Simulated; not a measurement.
# Zn2Cl6, a composed functional: a self-consistent calculation at fixed positions

Program: an electronic-structure code (development build), plane waves with its own PAW datasets. The cell is a known structure type with other elements put in, at an estimated volume. It was generated, and needn't be a real material.

## Input

Lengths are in Å, energies in eV and positions fractional. Keys for the starting density, mixing and convergence are left out.

```yaml
crystal:
  lattice:
    - [3.512453, 6.083745, 0.0]
    - [-3.512453, 6.083745, 0.0]
    - [0.0, 0.0, 3.986714]
  atoms:
    - { symbol: Zn, position: [0.3333, 0.3334, 0.25] }
    - { symbol: Zn, position: [0.6666, 0.6667, 0.75] }
    - { symbol: Cl, position: [0.3882, 0.9136, 0.25] }
    - { symbol: Cl, position: [0.0864, 0.3018, 0.75] }
    - { symbol: Cl, position: [0.6982, 0.3882, 0.25] }
    - { symbol: Cl, position: [0.6118, 0.0864, 0.75] }
    - { symbol: Cl, position: [0.9136, 0.6982, 0.25] }
    - { symbol: Cl, position: [0.3018, 0.6118, 0.75] }
kpoints:
  mp_grid: { grid: [2, 2, 3], shift: [0, 0, 0] }
magnetization:
  spin_polarized: false
scf:
  occupations: { method: cold, width: 0.246 }
hamiltonian:
  pseudopotentials: { kind: paw }
  xc:
    exchange: hjs_pbesol
    correlation: pbesol
    exx: { coeff: 0.191, omega: 0.265 }
basis:
  ecutwfc: 420
```

## Result

The hybrid ran on the mesh above. Its free energy and density were then corrected to a 3×3×5 mesh, by adding the change that a PBEsol run showed between the two meshes.

- Free energy: -12972.7660 eV per cell, -1621.5957 eV per atom (its zero depends on the PAW datasets)
- Valence electrons: 66
- k-points at the start of the run: 8
- Spin: not polarised

Electrons near each atom are the smooth valence density's integral over a sphere (radii in Å: Zn 1.40, Cl 1.28). The spheres may overlap, only waves up to 11 Å⁻¹ are summed, and the values aren't ionic charges.

| Atom | Electrons |
|---|---|
| Zn 1 | 10.70 |
| Zn 2 | 10.70 |
| Cl 3 | 6.07 |
| Cl 4 | 6.07 |
| Cl 5 | 6.07 |
| Cl 6 | 6.07 |
| Cl 7 | 6.07 |
| Cl 8 | 6.07 |

Long-wave Fourier components of the smooth valence density, as its integral over the cell times exp(-iG·r), in electrons:

| h k l | d, Å | Re | Im |
|---|---|---|---|
| 0 1 0 | 6.084 | -13.3 | 0.00 |
| 1 0 0 | 6.084 | -13.3 | 0.00 |
| 1 1 0 | 6.084 | -13.3 | 0.00 |
| 1 -1 0 | 3.513 | 8.41 | 0.01 |
| 1 2 0 | 3.513 | 8.41 | -0.01 |
| 2 1 0 | 3.513 | 8.41 | 0.01 |
| 0 1 1 | 3.334 | -8.63 | 0.00 |
| 0 1 -1 | 3.334 | 8.63 | 0.00 |
| 1 0 1 | 3.334 | -8.63 | 0.00 |
| 1 0 -1 | 3.334 | 8.63 | 0.00 |
| 1 1 1 | 3.334 | 8.64 | 0.00 |
| 1 1 -1 | 3.334 | -8.64 | 0.00 |
| 0 2 0 | 3.042 | -9.43 | 0.01 |
| 2 0 0 | 3.042 | -9.43 | -0.01 |

This state isn't known to be the ground state.
